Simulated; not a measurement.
# Be18O17, r2SCAN: a self-consistent calculation at fixed positions

Program: an electronic-structure code (development build), plane waves with its own PAW datasets. The cell is a crystal's, with a point defect. It was generated, and needn't be a real material.

## Input

Lengths are in Å, energies in eV and positions fractional. Keys for the starting density, mixing and convergence are left out.

```yaml
crystal:
  lattice:
    - [8.11872791, 0.0, 0.0]
    - [-4.05936396, 7.03102462, 0.0]
    - [0.0, 0.0, 4.37058186]
  atoms:
    - { symbol: Be, position: [0.111111111, 0.888888889, 0.0] }
    - { symbol: Be, position: [0.111111111, 0.222222222, 0.0] }
    - { symbol: Be, position: [0.124645572, 0.562322786, 0.007369514], spin: 0.25 }
    - { symbol: Be, position: [0.444444444, 0.888888889, 0.0] }
    - { symbol: Be, position: [0.444444444, 0.222222222, 0.0] }
    - { symbol: Be, position: [0.444444444, 0.555555556, 0.0] }
    - { symbol: Be, position: [0.777777778, 0.888888889, 0.0] }
    - { symbol: Be, position: [0.771010547, 0.208687761, 0.007369514], spin: 0.25 }
    - { symbol: Be, position: [0.771010547, 0.562322786, 0.007369514], spin: 0.25 }
    - { symbol: Be, position: [0.222222222, 0.777777778, 0.5] }
    - { symbol: Be, position: [0.222222222, 0.111111111, 0.5] }
    - { symbol: Be, position: [0.222222222, 0.444444444, 0.5] }
    - { symbol: Be, position: [0.555555556, 0.777777778, 0.5] }
    - { symbol: Be, position: [0.555555556, 0.111111111, 0.5] }
    - { symbol: Be, position: [0.555555556, 0.444444444, 0.5] }
    - { symbol: Be, position: [0.888888889, 0.777777778, 0.5] }
    - { symbol: Be, position: [0.888888889, 0.111111111, 0.5] }
    - { symbol: Be, position: [0.888888889, 0.444444444, 0.477013531], spin: 0.25 }
    - { symbol: O, position: [0.111111111, 0.888888889, 0.379] }
    - { symbol: O, position: [0.111111111, 0.222222222, 0.379] }
    - { symbol: O, position: [0.111111111, 0.555555556, 0.379] }
    - { symbol: O, position: [0.444444444, 0.888888889, 0.379] }
    - { symbol: O, position: [0.444444444, 0.222222222, 0.379] }
    - { symbol: O, position: [0.444444444, 0.555555556, 0.379] }
    - { symbol: O, position: [0.777777778, 0.888888889, 0.379] }
    - { symbol: O, position: [0.777777778, 0.222222222, 0.379] }
    - { symbol: O, position: [0.777777778, 0.555555556, 0.379] }
    - { symbol: O, position: [0.222222222, 0.777777778, 0.879] }
    - { symbol: O, position: [0.222222222, 0.111111111, 0.879] }
    - { symbol: O, position: [0.222222222, 0.444444444, 0.879] }
    - { symbol: O, position: [0.555555556, 0.777777778, 0.879] }
    - { symbol: O, position: [0.555555556, 0.111111111, 0.879] }
    - { symbol: O, position: [0.555555556, 0.444444444, 0.879] }
    - { symbol: O, position: [0.888888889, 0.777777778, 0.879] }
    - { symbol: O, position: [0.888888889, 0.111111111, 0.879] }
kpoints:
  mp_grid: { grid: [3, 3, 4], shift: [0.0, 0.0, 0.0] }
magnetization:
  spin_polarized: true
scf:
  occupations: { method: fermi_dirac, width: 0.029 }
hamiltonian:
  pseudopotentials: { kind: paw }
  xc: r2scan
basis:
  ecutwfc: 500
total_charge: 1
```

## Result

- Free energy: -11409.5026 eV per cell, -325.9858 eV per atom (its zero depends on the PAW datasets)
- Energy extrapolated to zero smearing: -11409.5026 eV per cell
- Valence electrons: 137
- k-points at the start of the run: 10
- Spin: collinear
- Total spin moment of the cell: about 1.0 μB

Electrons near each atom are the smooth valence density's integral over a sphere (radii in Å: Be 1.31, O 0.95). The spheres may overlap, only waves up to 11 Å⁻¹ are summed, and the values aren't ionic charges. The spin moments are the program's own, from other spheres that don't overlap.

| Atom | Electrons | Spin moment, μB |
|---|---|---|
| Be 1 | 4.35 | 0.00 |
| Be 2 | 4.35 | 0.00 |
| Be 3 | 3.87 | 0.02 |
| Be 4 | 4.35 | 0.00 |
| Be 5 | 4.35 | 0.00 |
| Be 6 | 4.35 | 0.00 |
| Be 7 | 4.35 | 0.00 |
| Be 8 | 3.87 | 0.02 |
| Be 9 | 3.87 | 0.02 |
| Be 10 | 4.35 | 0.00 |
| Be 11 | 4.35 | 0.00 |
| Be 12 | 4.35 | 0.00 |
| Be 13 | 4.36 | 0.00 |
| Be 14 | 4.35 | 0.00 |
| Be 15 | 4.35 | 0.00 |
| Be 16 | 4.35 | 0.00 |
| Be 17 | 4.35 | 0.00 |
| Be 18 | 3.87 | 0.02 |
| O 19 | 5.96 | 0.00 |
| O 20 | 5.96 | 0.00 |
| O 21 | 5.96 | 0.03 |
| O 22 | 5.96 | 0.00 |
| O 23 | 5.96 | 0.00 |
| O 24 | 5.96 | 0.00 |
| O 25 | 5.96 | 0.00 |
| O 26 | 5.96 | 0.03 |
| O 27 | 5.96 | 0.03 |
| O 28 | 5.96 | 0.01 |
| O 29 | 5.96 | 0.00 |
| O 30 | 5.96 | 0.01 |
| O 31 | 5.96 | 0.00 |
| O 32 | 5.96 | 0.01 |
| O 33 | 5.96 | 0.01 |
| O 34 | 5.96 | 0.01 |
| O 35 | 5.96 | 0.01 |

Long-wave Fourier components of the smooth valence density, as its integral over the cell times exp(-iG·r), in electrons:

| h k l | d, Å | Re | Im |
|---|---|---|---|
| 0 1 0 | 7.031 | 5.71 | 2.14 |
| 1 0 0 | 7.031 | -4.71 | -3.88 |
| 1 -1 0 | 7.031 | 5.71 | 2.14 |
| 0 0 1 | 4.371 | -3.93 | -4.01 |
| 1 1 0 | 4.059 | 2.71 | 4.69 |
| 1 -2 0 | 4.059 | -5.41 | 0.00 |
| 2 -1 0 | 4.059 | 2.71 | 4.69 |
| 0 1 1 | 3.712 | 2.27 | 4.77 |
| 0 1 -1 | 3.712 | 4.77 | -2.10 |
| 1 0 1 | 3.712 | -0.57 | -5.18 |
| 1 0 -1 | 3.712 | -5.26 | 0.42 |
| 1 -1 1 | 3.712 | 2.27 | 4.77 |
| 1 -1 -1 | 3.712 | 4.77 | -2.10 |
| 0 2 0 | 3.515 | -3.94 | -3.34 |

This state isn't known to be the ground state.
